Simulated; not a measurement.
# S2, r2SCAN: a self-consistent calculation at fixed positions

Program: an electronic-structure code (development build), plane waves with its own PAW datasets. The system is an isolated atom, molecule or cluster in a periodic box.

## Input

Lengths are in Å, energies in eV and positions fractional. Keys for the starting density, mixing and convergence are left out.

```yaml
crystal:
  lattice:
    - [12.458922, 0.0, 0.0]
    - [0.0, 10.401432, 0.0]
    - [0.0, 0.0, 10.062485]
  atoms:
    - { symbol: S, position: [0.16556, 0.780095, 0.431351] }
    - { symbol: S, position: [0.013196, 0.692999, 0.460625] }
kpoints:
  mp_grid: { grid: [1, 1, 1], shift: [0.0, 0.0, 0.0] }
magnetization:
  spin_polarized: false
scf:
  occupations: { method: fermi_dirac }
  lower_state_search: "off"
hamiltonian:
  pseudopotentials: { kind: paw }
  xc: r2scan
basis:
  ecutwfc: 500
```

## Result

- Free energy: -1809.3412 eV per cell, -904.6706 eV per atom (its zero depends on the PAW datasets)
- Energy extrapolated to zero smearing: -1809.2025 eV per cell
- Valence electrons: 12
- k-points at the start of the run: 1
- Spin: not polarised

Electrons near each atom are the smooth valence density's integral over a sphere (radii in Å: S 1.32). The spheres may overlap, only waves up to 11 Å⁻¹ are summed, and the values aren't ionic charges.

| Atom | Electrons |
|---|---|
| S 1 | 5.02 |
| S 2 | 5.02 |

Long-wave Fourier components of the smooth valence density, as its integral over the cell times exp(-iG·r), in electrons:

| h k l | d, Å | Re | Im |
|---|---|---|---|
| 1 0 0 | 12.459 | 8.59 | -5.40 |
| 0 1 0 | 10.401 | -0.91 | 10.7 |
| 0 0 1 | 10.062 | -10.4 | -3.66 |
| 1 1 0 | 7.985 | 3.58 | 6.92 |
| 1 -1 0 | 7.985 | -6.21 | -8.24 |
| 1 0 1 | 7.828 | -9.50 | 2.15 |
| 1 0 -1 | 7.828 | -5.52 | 6.97 |
| 0 1 1 | 7.232 | 4.15 | -9.19 |
| 0 1 -1 | 7.232 | -2.42 | -9.28 |
| 1 1 1 | 6.255 | -1.06 | -7.68 |
| 1 1 -1 | 6.255 | -4.78 | -4.50 |
| 1 -1 1 | 6.255 | 2.91 | 9.20 |
| 1 -1 -1 | 6.255 | 7.76 | 5.14 |
| 2 0 0 | 6.229 | 2.47 | -5.15 |

This state isn't known to be the ground state.
